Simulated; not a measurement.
# Tl2K2O2, PBE0: a self-consistent calculation at fixed positions

Program: an electronic-structure code (development build), plane waves with its own PAW datasets. The cell is strained, with displaced atoms. It was generated, and needn't be a real material.

## Input

Lengths are in Å, energies in eV and positions fractional. Keys for the starting density, mixing and convergence are left out.

```yaml
crystal:
  lattice:
    - [0.015769, 3.628563, -0.000848]
    - [6.516862, -1.786257, 0.006376]
    - [1.804644, 0.009187, -6.045458]
  atoms:
    - { symbol: Tl, position: [0.346706, 0.736853, 0.860448] }
    - { symbol: Tl, position: [0.635555, 0.284737, 0.150011] }
    - { symbol: K, position: [0.126465, 0.257682, 0.64401] }
    - { symbol: K, position: [0.86606, 0.750823, 0.363564] }
    - { symbol: O, position: [0.752348, 0.508739, 0.741375] }
    - { symbol: O, position: [0.284963, 0.5209, 0.228676] }
kpoints:
  mp_grid: { grid: [3, 2, 2], shift: [0, 0, 0] }
magnetization:
  spin_polarized: false
scf:
  occupations: { method: gaussian, width: 0.0464 }
hamiltonian:
  pseudopotentials: { kind: paw }
  xc: pbe0
basis:
  ecutwfc: 420
```

## Result

The hybrid ran on the mesh above. Its free energy and density were then corrected to a 5×3×3 mesh, by adding the change that a PBE run showed between the two meshes.

- Free energy: -27101.7502 eV per cell, -4516.9584 eV per atom (its zero depends on the PAW datasets)
- Valence electrons: 56
- k-points at the start of the run: 8
- Spin: not polarised

Electrons near each atom are the smooth valence density's integral over a sphere (radii in Å: Tl 1.40, K 1.40, O 0.95). The spheres may overlap, only waves up to 11 Å⁻¹ are summed, and the values aren't ionic charges.

| Atom | Electrons |
|---|---|
| Tl 1 | 11.22 |
| Tl 2 | 11.20 |
| K 3 | 7.89 |
| K 4 | 7.91 |
| O 5 | 5.55 |
| O 6 | 5.57 |

Long-wave Fourier components of the smooth valence density, as the integral over the cell of the density times exp(-iG·r), in electrons:

| h k l | d, Å | Re | Im |
|---|---|---|---|
| 0 1 0 | 6.254 | -15.1 | 1.33 |
| 0 0 1 | 6.047 | 4.19 | -0.12 |
| 0 1 1 | 5.141 | -6.54 | 1.19 |
| 0 1 -1 | 3.835 | 2.06 | -0.24 |
| 1 0 0 | 3.492 | -3.16 | -0.22 |
| 1 -1 0 | 3.477 | -2.23 | -0.97 |
| 0 2 1 | 3.171 | 0.60 | 0.49 |
| 1 0 1 | 3.135 | -4.57 | 0.30 |
| 0 2 0 | 3.127 | -14.9 | 0.71 |
| 1 -1 -1 | 3.123 | -6.34 | 1.53 |
| 0 1 2 | 3.089 | -14.0 | 3.39 |
| 0 0 2 | 3.024 | -14.7 | -1.41 |
| 1 0 -1 | 2.925 | -14.7 | -3.48 |
| 1 -1 1 | 2.917 | -14.2 | -0.85 |

This state isn't known to be the ground state.
